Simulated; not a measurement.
# ErB2Co3, r2SCAN: a self-consistent calculation at fixed positions

Program: an electronic-structure code (development build), plane waves with its own PAW datasets. The cell is a slab in vacuum. It was generated, and needn't be a real material.

## Input

Lengths are in Å, energies in eV and positions fractional. Keys for the starting density, mixing and convergence are left out.

```yaml
crystal:
  lattice:
    - [5.072758, 0.0, 0.0]
    - [2.570456, -4.430972, 0.0]
    - [0.0, 0.0, 13.590351]
  atoms:
    - { symbol: Er, position: [0.011007, 0.999466, 0.054546] }
    - { symbol: B, position: [0.333729, 0.33119, 0.062207] }
    - { symbol: B, position: [0.660363, 0.670807, 0.057992] }
    - { symbol: Co, position: [0.50353, 0.498473, 0.174573] }
    - { symbol: Co, position: [0.993236, 0.498153, 0.173138] }
    - { symbol: Co, position: [0.504685, 0.004115, 0.168446] }
kpoints:
  mp_grid: { grid: [4, 4, 1], shift: [0.5, 0.0, 0.0] }
magnetization:
  spin_polarized: false
scf:
  occupations: { method: fermi_dirac }
  lower_state_search: standard
hamiltonian:
  pseudopotentials: { kind: paw }
  xc: r2scan
basis:
  ecutwfc: 500
```

## Result

- Free energy: -27797.6860 eV per cell, -4632.9477 eV per atom (its zero depends on the PAW datasets)
- Energy extrapolated to zero smearing: -27797.3724 eV per cell
- Valence electrons: 79
- k-points at the start of the run: 8
- Spin: not polarised

Electrons near each atom are the smooth valence density's integral over a sphere (radii in Å: Er 1.40, B 1.15, Co 1.39). The spheres may overlap, only waves up to 11 Å⁻¹ are summed, and the values aren't ionic charges.

| Atom | Electrons |
|---|---|
| Er 1 | 19.88 |
| B 2 | 2.51 |
| B 3 | 2.46 |
| Co 4 | 16.67 |
| Co 5 | 16.69 |
| Co 6 | 16.77 |

Long-wave Fourier components of the smooth valence density, as its integral over the cell times exp(-iG·r), in electrons:

| h k l | d, Å | Re | Im |
|---|---|---|---|
| 0 0 1 | 13.590 | 49.1 | -53.6 |
| 0 0 2 | 6.795 | -7.45 | -55.8 |
| 0 0 3 | 4.530 | -33.1 | -14.9 |
| 0 1 0 | 4.431 | 0.88 | -0.61 |
| 1 1 0 | 4.417 | 0.81 | -1.37 |
| 1 0 0 | 4.388 | 0.67 | 0.11 |
| 0 1 1 | 4.213 | 7.49 | 7.56 |
| 0 1 -1 | 4.213 | 8.73 | -8.03 |
| 1 1 1 | 4.201 | 6.54 | 6.10 |
| 1 1 -1 | 4.201 | 7.57 | -8.45 |
| 1 0 1 | 4.176 | 7.88 | 6.94 |
| 1 0 -1 | 4.176 | 6.44 | -7.95 |
| 0 1 2 | 3.712 | 19.4 | 1.99 |
| 0 1 -2 | 3.712 | 20.6 | -1.05 |

This state isn't known to be the ground state.
